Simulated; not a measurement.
# Pr2Ti2S2O5, a composed functional: a self-consistent calculation at fixed positions

Program: an electronic-structure code (development build), plane waves with its own PAW datasets. The cell is strained, with displaced atoms. It was generated, and needn't be a real material.

## Input

Lengths are in Å, energies in eV and positions fractional. Keys for the starting density, mixing and convergence are left out.

```yaml
crystal:
  lattice:
    - [0.013584, 3.818276, 0.006102]
    - [3.785788, 0.013584, 0.00349]
    - [1.889301, 1.897775, -11.401385]
  atoms:
    - { symbol: Pr, position: [0.343864, 0.35132, 0.328439] }
    - { symbol: Pr, position: [0.673363, 0.632686, 0.672602] }
    - { symbol: Ti, position: [0.072673, 0.100256, 0.841247] }
    - { symbol: Ti, position: [0.937472, 0.879995, 0.148214] }
    - { symbol: S, position: [0.218307, 0.192924, 0.59162] }
    - { symbol: S, position: [0.802037, 0.827573, 0.406731] }
    - { symbol: O, position: [0.604358, 0.084704, 0.80848] }
    - { symbol: O, position: [0.092359, 0.604645, 0.817276] }
    - { symbol: O, position: [0.410597, 0.955657, 0.188376] }
    - { symbol: O, position: [0.911159, 0.389987, 0.182522] }
    - { symbol: O, position: [0.993479, 0.960125, 0.994403] }
kpoints:
  mp_grid: { grid: [5, 5, 2], shift: [0.0, 0.0, 0.0] }
magnetization:
  spin_polarized: false
scf:
  occupations: { method: fermi_dirac }
  lower_state_search: "off"
hamiltonian:
  pseudopotentials: { kind: paw }
  xc: { exchange: { rpw86: 0.41, pbe: 0.59 }, correlation: pbesol }
total_charge: -1
basis:
  ecutwfc: 420
```

## Result

- Free energy: -23646.6186 eV per cell, -2149.6926 eV per atom (its zero depends on the PAW datasets)
- Energy extrapolated to zero smearing: -23646.1399 eV per cell
- Valence electrons: 93
- k-points at the start of the run: 26
- Spin: not polarised

Electrons near each atom are the smooth valence density's integral over a sphere (radii in Å: Pr 1.40, Ti 1.40, S 1.32, O 0.95). The spheres may overlap, only waves up to 11 Å⁻¹ are summed, and the values aren't ionic charges.

| Atom | Electrons |
|---|---|
| Pr 1 | 10.58 |
| Pr 2 | 10.59 |
| Ti 3 | 12.44 |
| Ti 4 | 12.28 |
| S 5 | 5.55 |
| S 6 | 5.54 |
| O 7 | 5.80 |
| O 8 | 5.80 |
| O 9 | 5.76 |
| O 10 | 5.79 |
| O 11 | 5.84 |

Long-wave Fourier components of the smooth valence density, as its integral over the cell times exp(-iG·r), in electrons:

| h k l | d, Å | Re | Im |
|---|---|---|---|
| 0 0 1 | 11.406 | 7.22 | 0.68 |
| 0 0 2 | 5.703 | -24.2 | -0.12 |
| 0 0 3 | 3.802 | -13.9 | -1.51 |
| 1 0 0 | 3.768 | 15.0 | 0.31 |
| 1 0 1 | 3.764 | 14.1 | 0.95 |
| 0 1 0 | 3.736 | 12.7 | 0.09 |
| 0 1 1 | 3.733 | 14.5 | 1.62 |
| 1 0 -1 | 3.417 | 16.9 | -0.62 |
| 1 0 2 | 3.408 | 14.5 | 0.03 |
| 0 1 -1 | 3.391 | 12.9 | 2.15 |
| 0 1 2 | 3.386 | 15.0 | 3.43 |
| 1 0 -2 | 2.933 | -4.83 | 0.21 |
| 1 0 3 | 2.924 | -5.85 | -0.14 |
| 0 1 -2 | 2.916 | -5.29 | 1.62 |

This state isn't known to be the ground state.
